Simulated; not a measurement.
# Cu2Sb2, r2SCAN with spin-orbit coupling: a self-consistent calculation at fixed positions

Program: an electronic-structure code (development build), plane waves with its own PAW datasets. The cell is a known structure type with other elements put in, at an estimated volume. It was generated, and needn't be a real material.

## Input

Lengths are in Å, energies in eV and positions fractional. Keys for the starting density, mixing and convergence are left out.

```yaml
crystal:
  lattice:
    - [3.241037, 0.0, 0.0]
    - [0.0, 3.241037, 0.0]
    - [0.0, 0.0, 6.482074]
  atoms:
    - { symbol: Cu, position: [0.5, 0.5, 0.25], spin: 1, spin_axis: [0.0, 0.0, 1.0] }
    - { symbol: Cu, position: [0.5, 0.5, 0.75], spin: 1, spin_axis: [0.0, 0.0, 1.0] }
    - { symbol: Sb, position: [0.0, 0.0, 0.0] }
    - { symbol: Sb, position: [0.0, 0.0, 0.5] }
kpoints:
  mp_grid: { grid: [6, 6, 3], shift: [0.0, 0.0, 0.0] }
magnetization:
  noncollinear: true
  spin_orbit: true
scf:
  occupations: { method: fermi_dirac, width: 0.0405 }
hamiltonian:
  pseudopotentials: { kind: paw_fr }
  xc: r2scan
basis:
  ecutwfc: 500
```

## Result

- Free energy: -26233.7178 eV per cell, -6558.4294 eV per atom (its zero depends on the PAW datasets)
- Energy extrapolated to zero smearing: -26233.7143 eV per cell
- Valence electrons: 68
- k-points at the start of the run: 20
- Spin: spinor wavefunctions, with every site's spin moment under 0.01 μB

Electrons near each atom are the smooth valence density's integral over a sphere (radii in Å: Cu 1.40, Sb 1.40). The spheres may overlap, only waves up to 11 Å⁻¹ are summed, and the values aren't ionic charges.

| Atom | Electrons |
|---|---|
| Cu 1 | 18.54 |
| Cu 2 | 18.54 |
| Sb 3 | 13.22 |
| Sb 4 | 13.22 |

Long-wave Fourier components of the smooth valence density, as its integral over the cell times exp(-iG·r), in electrons:

| h k l | d, Å | Re | Im |
|---|---|---|---|
| 0 0 2 | 3.241 | -11.3 | 0.00 |
| 0 1 0 | 3.241 | -11.3 | 0.00 |
| 1 0 0 | 3.241 | -11.3 | 0.00 |
| 0 1 2 | 2.292 | 38.8 | 0.00 |
| 0 1 -2 | 2.292 | 38.8 | 0.00 |
| 1 0 2 | 2.292 | 38.8 | 0.00 |
| 1 0 -2 | 2.292 | 38.8 | 0.00 |
| 1 1 0 | 2.292 | 38.8 | 0.00 |
| 1 -1 0 | 2.292 | 38.8 | 0.00 |
| 1 1 2 | 1.871 | -10.8 | 0.00 |
| 1 1 -2 | 1.871 | -10.8 | 0.00 |
| 1 -1 2 | 1.871 | -10.8 | 0.00 |
| 1 -1 -2 | 1.871 | -10.8 | 0.00 |
| 0 0 4 | 1.621 | 27.7 | 0.00 |

This state isn't known to be the ground state.
